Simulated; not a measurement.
# Si4Ta4Rh3Zn, PBE: a self-consistent calculation at fixed positions

Program: an electronic-structure code (development build), plane waves with its own PAW datasets. The cell is a crystal's, with a point defect. It was generated, and needn't be a real material.

## Input

Lengths are in Å, energies in eV and positions fractional. Keys for the starting density, mixing and convergence are left out.

```yaml
crystal:
  lattice:
    - [6.408111, 0.117275, 0.081646]
    - [0.069028, 3.632269, -0.078679]
    - [0.093599, -0.153242, 7.335572]
  atoms:
    - { symbol: Si, position: [0.783636, 0.246358, 0.609658] }
    - { symbol: Si, position: [0.738585, 0.740309, 0.100454] }
    - { symbol: Si, position: [0.262774, 0.208948, 0.878916] }
    - { symbol: Si, position: [0.226937, 0.775838, 0.369244] }
    - { symbol: Ta, position: [0.026805, 0.245427, 0.164448] }
    - { symbol: Ta, position: [0.464567, 0.713582, 0.666824] }
    - { symbol: Ta, position: [0.509948, 0.188793, 0.315155] }
    - { symbol: Ta, position: [0.9897, 0.699254, 0.816891] }
    - { symbol: Rh, position: [0.143385, 0.255989, 0.561847] }
    - { symbol: Zn, position: [0.374324, 0.793141, 0.038415] }
    - { symbol: Rh, position: [0.659852, 0.26442, 0.925532] }
    - { symbol: Rh, position: [0.846252, 0.759647, 0.434033] }
kpoints:
  mp_grid: { grid: [3, 5, 3], shift: [0.5, 0.5, 0.0] }
magnetization:
  spin_polarized: false
scf:
  occupations: { method: fermi_dirac }
  lower_state_search: "off"
hamiltonian:
  pseudopotentials: { kind: paw }
  xc: pbe
basis:
  ecutwfc: 420
```

## Result

- Free energy: -64805.2475 eV per cell, -5400.4373 eV per atom (its zero depends on the PAW datasets)
- Energy extrapolated to zero smearing: -64805.1547 eV per cell
- Valence electrons: 131
- k-points at the start of the run: 23
- Spin: not polarised

Electrons near each atom are the smooth valence density's integral over a sphere (radii in Å: Si 1.40, Ta 1.40, Rh 1.40, Zn 1.40). The spheres may overlap, only waves up to 11 Å⁻¹ are summed, and the values aren't ionic charges.

| Atom | Electrons |
|---|---|
| Si 1 | 4.45 |
| Si 2 | 4.30 |
| Si 3 | 4.31 |
| Si 4 | 4.24 |
| Ta 5 | 11.28 |
| Ta 6 | 11.22 |
| Ta 7 | 11.28 |
| Ta 8 | 11.38 |
| Rh 9 | 16.91 |
| Zn 10 | 12.11 |
| Rh 11 | 16.83 |
| Rh 12 | 16.82 |

Long-wave Fourier components of the smooth valence density, as its integral over the cell times exp(-iG·r), in electrons:

| h k l | d, Å | Re | Im |
|---|---|---|---|
| 0 0 1 | 7.329 | -3.46 | 4.04 |
| 1 0 0 | 6.403 | 2.98 | 2.79 |
| 1 0 1 | 4.887 | -10.5 | 3.19 |
| 1 0 -1 | 4.759 | -14.5 | 3.60 |
| 0 0 2 | 3.664 | 15.0 | 4.03 |
| 0 1 0 | 3.628 | 1.25 | -3.34 |
| 0 1 -1 | 3.309 | 4.98 | 4.35 |
| 1 0 2 | 3.218 | -21.0 | -0.80 |
| 1 1 0 | 3.209 | -6.47 | -2.95 |
| 2 0 0 | 3.201 | 10.4 | -1.00 |
| 0 1 1 | 3.197 | -4.68 | -10.6 |
| 1 0 -2 | 3.144 | 21.9 | 3.94 |
| 1 -1 0 | 3.106 | -1.73 | -0.85 |
| 1 1 -1 | 2.967 | 21.9 | -9.51 |

This state isn't known to be the ground state.
